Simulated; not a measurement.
# B2AuNa3NIn, LDA: a self-consistent calculation at fixed positions

Program: an electronic-structure code (development build), plane waves with its own PAW datasets. The cell is a stack of two films. It was generated, and needn't be a real material.

## Input

Lengths are in Å, energies in eV and positions fractional. Keys for the starting density, mixing and convergence are left out.

```yaml
crystal:
  lattice:
    - [4.006562, 0.108337, 0.03559]
    - [0.103243, 3.771466, 0.085149]
    - [0.080106, 0.20111, 9.327472]
  atoms:
    - { symbol: B, position: [0.718764, 0.716496, 0.098536] }
    - { symbol: B, position: [0.701562, 0.194879, 0.034269] }
    - { symbol: Au, position: [0.221343, 0.226906, 0.165131] }
    - { symbol: Na, position: [0.794557, 0.109527, 0.777487] }
    - { symbol: Na, position: [0.320408, 0.100631, 0.449395] }
    - { symbol: Na, position: [0.795085, 0.62379, 0.437656] }
    - { symbol: "N", position: [0.79055, 0.150981, 0.437226] }
    - { symbol: In, position: [0.322889, 0.659158, 0.782361] }
kpoints:
  mp_grid: { grid: [5, 5, 2], shift: [0.5, 0.5, 0.0] }
magnetization:
  spin_polarized: false
scf:
  occupations: { method: fermi_dirac }
  lower_state_search: "off"
hamiltonian:
  pseudopotentials: { kind: paw }
  xc: lda
basis:
  ecutwfc: 420
```

## Result

- Free energy: -23385.7647 eV per cell, -2923.2206 eV per atom (its zero depends on the PAW datasets)
- Energy extrapolated to zero smearing: -23385.6869 eV per cell
- Valence electrons: 70
- k-points at the start of the run: 26
- Spin: not polarised

Electrons near each atom are the smooth valence density's integral over a sphere (radii in Å: B 1.15, Au 1.40, Na 1.40, N 1.02, In 1.40). The spheres may overlap, only waves up to 11 Å⁻¹ are summed, and the values aren't ionic charges.

| Atom | Electrons |
|---|---|
| B 1 | 2.28 |
| B 2 | 2.54 |
| Au 3 | 17.73 |
| Na 4 | 8.60 |
| Na 5 | 9.02 |
| Na 6 | 9.29 |
| N 7 | 4.67 |
| In 8 | 11.42 |

Long-wave Fourier components of the smooth valence density, as its integral over the cell times exp(-iG·r), in electrons:

| h k l | d, Å | Re | Im |
|---|---|---|---|
| 0 0 1 | 9.320 | -2.63 | -5.23 |
| 0 0 2 | 4.660 | -6.44 | 3.46 |
| 1 0 0 | 4.002 | -0.44 | -7.11 |
| 0 1 0 | 3.765 | 6.19 | -13.4 |
| 1 0 1 | 3.698 | -7.11 | -12.0 |
| 1 0 -1 | 3.656 | 7.31 | -4.30 |
| 0 1 1 | 3.545 | -15.7 | -5.30 |
| 0 1 -1 | 3.439 | 12.1 | -2.34 |
| 0 0 3 | 3.107 | -26.9 | -29.7 |
| 1 0 2 | 3.060 | -11.8 | 7.75 |
| 1 0 -2 | 3.013 | 10.9 | 11.4 |
| 0 1 2 | 2.993 | -8.57 | 1.11 |
| 0 1 -2 | 2.868 | 9.81 | 1.12 |
| 1 1 0 | 2.819 | -6.51 | -3.81 |

This state isn't known to be the ground state.
